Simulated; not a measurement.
# Rb2Al2F8, PBE: a self-consistent calculation at fixed positions

Program: an electronic-structure code (development build), plane waves with its own PAW datasets. The cell matches entry 1000496 of the Crystallography Open Database, at 1.036 times its volume per atom.

## Input

Lengths are in Å, energies in eV and positions fractional. Keys for the starting density, mixing and convergence are left out.

```yaml
crystal:
  lattice:
    - [5.185929, 0.0, 0.0]
    - [0.0, 5.185929, 0.0]
    - [0.0, 0.0, 6.357696]
  atoms:
    - { symbol: Rb, position: [0.0, 0.5, 0.5] }
    - { symbol: Rb, position: [0.5, 0.0, 0.5] }
    - { symbol: Al, position: [0.0, 0.0, 0.0] }
    - { symbol: Al, position: [0.5, 0.5, 0.0] }
    - { symbol: F, position: [0.237, 0.737, 0.0] }
    - { symbol: F, position: [0.263, 0.237, 0.0] }
    - { symbol: F, position: [0.763, 0.263, 0.0] }
    - { symbol: F, position: [0.737, 0.763, 0.0] }
    - { symbol: F, position: [0.0, 0.0, 0.273] }
    - { symbol: F, position: [0.5, 0.5, 0.727] }
    - { symbol: F, position: [0.0, 0.0, 0.727] }
    - { symbol: F, position: [0.5, 0.5, 0.273] }
kpoints:
  mp_grid: { grid: [4, 4, 3], shift: [0.5, 0.5, 0.0] }
magnetization:
  spin_polarized: false
scf:
  occupations: { method: fermi_dirac }
  lower_state_search: "off"
hamiltonian:
  pseudopotentials: { kind: paw }
  xc: pbe
basis:
  ecutwfc: 420
```

## Result

- Free energy: -14094.3265 eV per cell, -1174.5272 eV per atom (its zero depends on the PAW datasets)
- Energy extrapolated to zero smearing: -14094.3265 eV per cell
- Valence electrons: 80
- k-points at the start of the run: 6
- Spin: not polarised

Electrons near each atom are the smooth valence density's integral over a sphere (radii in Å: Rb 1.40, Al 1.40, F 0.96). The spheres may overlap, only waves up to 11 Å⁻¹ are summed, and the values aren't ionic charges.

| Atom | Electrons |
|---|---|
| Rb 1 | 7.45 |
| Rb 2 | 7.45 |
| Al 3 | 4.82 |
| Al 4 | 4.82 |
| F 5 | 6.82 |
| F 6 | 6.82 |
| F 7 | 6.82 |
| F 8 | 6.82 |
| F 9 | 6.78 |
| F 10 | 6.78 |
| F 11 | 6.78 |
| F 12 | 6.78 |

Long-wave Fourier components of the smooth valence density, as its integral over the cell times exp(-iG·r), in electrons:

| h k l | d, Å | Re | Im |
|---|---|---|---|
| 0 0 1 | 6.358 | 12.2 | 0.00 |
| 1 1 0 | 3.667 | 15.2 | 0.00 |
| 1 -1 0 | 3.667 | 15.2 | 0.00 |
| 0 0 2 | 3.179 | 10.7 | 0.00 |
| 1 1 1 | 3.176 | 6.47 | 0.00 |
| 1 1 -1 | 3.176 | 6.47 | 0.00 |
| 1 -1 1 | 3.176 | 6.47 | 0.00 |
| 1 -1 -1 | 3.176 | 6.47 | 0.00 |
| 0 2 0 | 2.593 | 7.42 | 0.00 |
| 2 0 0 | 2.593 | 7.42 | 0.00 |
| 1 1 2 | 2.402 | -24.2 | 0.00 |
| 1 1 -2 | 2.402 | -24.2 | 0.00 |
| 1 -1 2 | 2.402 | -24.2 | 0.00 |
| 1 -1 -2 | 2.402 | -24.2 | 0.00 |

This state isn't known to be the ground state.
